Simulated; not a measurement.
# BiCoF5, r2SCAN: a self-consistent calculation at fixed positions

Program: an electronic-structure code (development build), plane waves with its own PAW datasets. The cell is a known structure type with other elements put in, then strained and with its atoms displaced. It was generated, and needn't be a real material.

## Input

Lengths are in Å, energies in eV and positions fractional. Keys for the starting density, mixing and convergence are left out.

```yaml
crystal:
  lattice:
    - [0.03867, 0.020748, 3.62142]
    - [3.893899, -3.233786, 1.832445]
    - [3.917498, 3.307699, -1.753119]
  atoms:
    - { symbol: Bi, position: [0.993051, 0.0064, 0.011077] }
    - { symbol: Co, position: [0.964475, 0.51154, 0.499621] }
    - { symbol: F, position: [0.975338, 0.748637, 0.723709] }
    - { symbol: F, position: [0.001837, 0.250671, 0.264659] }
    - { symbol: F, position: [0.542061, 0.499272, 0.500754] }
    - { symbol: F, position: [0.702765, 0.781917, 0.21756] }
    - { symbol: F, position: [0.275157, 0.216171, 0.784] }
kpoints:
  mp_grid: { grid: [6, 4, 4], shift: [0.5, 0.0, 0.0] }
magnetization:
  spin_polarized: false
scf:
  occupations: { method: fermi_dirac }
  lower_state_search: "off"
hamiltonian:
  pseudopotentials: { kind: paw }
  xc: r2scan
basis:
  ecutwfc: 500
```

## Result

- Free energy: -21589.0824 eV per cell, -3084.1546 eV per atom (its zero depends on the PAW datasets)
- Energy extrapolated to zero smearing: -21589.0190 eV per cell
- Valence electrons: 67
- k-points at the start of the run: 48
- Spin: not polarised

Electrons near each atom are the smooth valence density's integral over a sphere (radii in Å: Bi 1.40, Co 1.39, F 0.96). The spheres may overlap, only waves up to 11 Å⁻¹ are summed, and the values aren't ionic charges.

| Atom | Electrons |
|---|---|
| Bi 1 | 12.87 |
| Co 2 | 18.99 |
| F 3 | 6.82 |
| F 4 | 6.84 |
| F 5 | 6.98 |
| F 6 | 6.81 |
| F 7 | 6.78 |

Long-wave Fourier components of the smooth valence density, as its integral over the cell times exp(-iG·r), in electrons:

| h k l | d, Å | Re | Im |
|---|---|---|---|
| 0 0 1 | 5.071 | -9.09 | -0.81 |
| 0 1 0 | 4.978 | -7.48 | 0.65 |
| 0 1 1 | 3.905 | 29.6 | -2.46 |
| 1 1 0 | 3.311 | -11.2 | -4.31 |
| 0 1 -1 | 3.280 | 28.1 | -1.18 |
| 1 0 -1 | 3.259 | -10.6 | -4.24 |
| 1 0 0 | 3.185 | 24.0 | 5.31 |
| 1 1 -1 | 3.155 | 24.5 | 4.17 |
| 0 0 2 | 2.535 | 4.20 | -1.50 |
| 1 1 1 | 2.502 | 1.05 | 1.40 |
| 0 2 0 | 2.489 | 3.68 | -2.24 |
| 1 2 0 | 2.465 | 1.33 | 1.01 |
| 1 0 -2 | 2.443 | 0.98 | 4.64 |
| 1 -1 -1 | 2.436 | 0.35 | 4.97 |

This state isn't known to be the ground state.
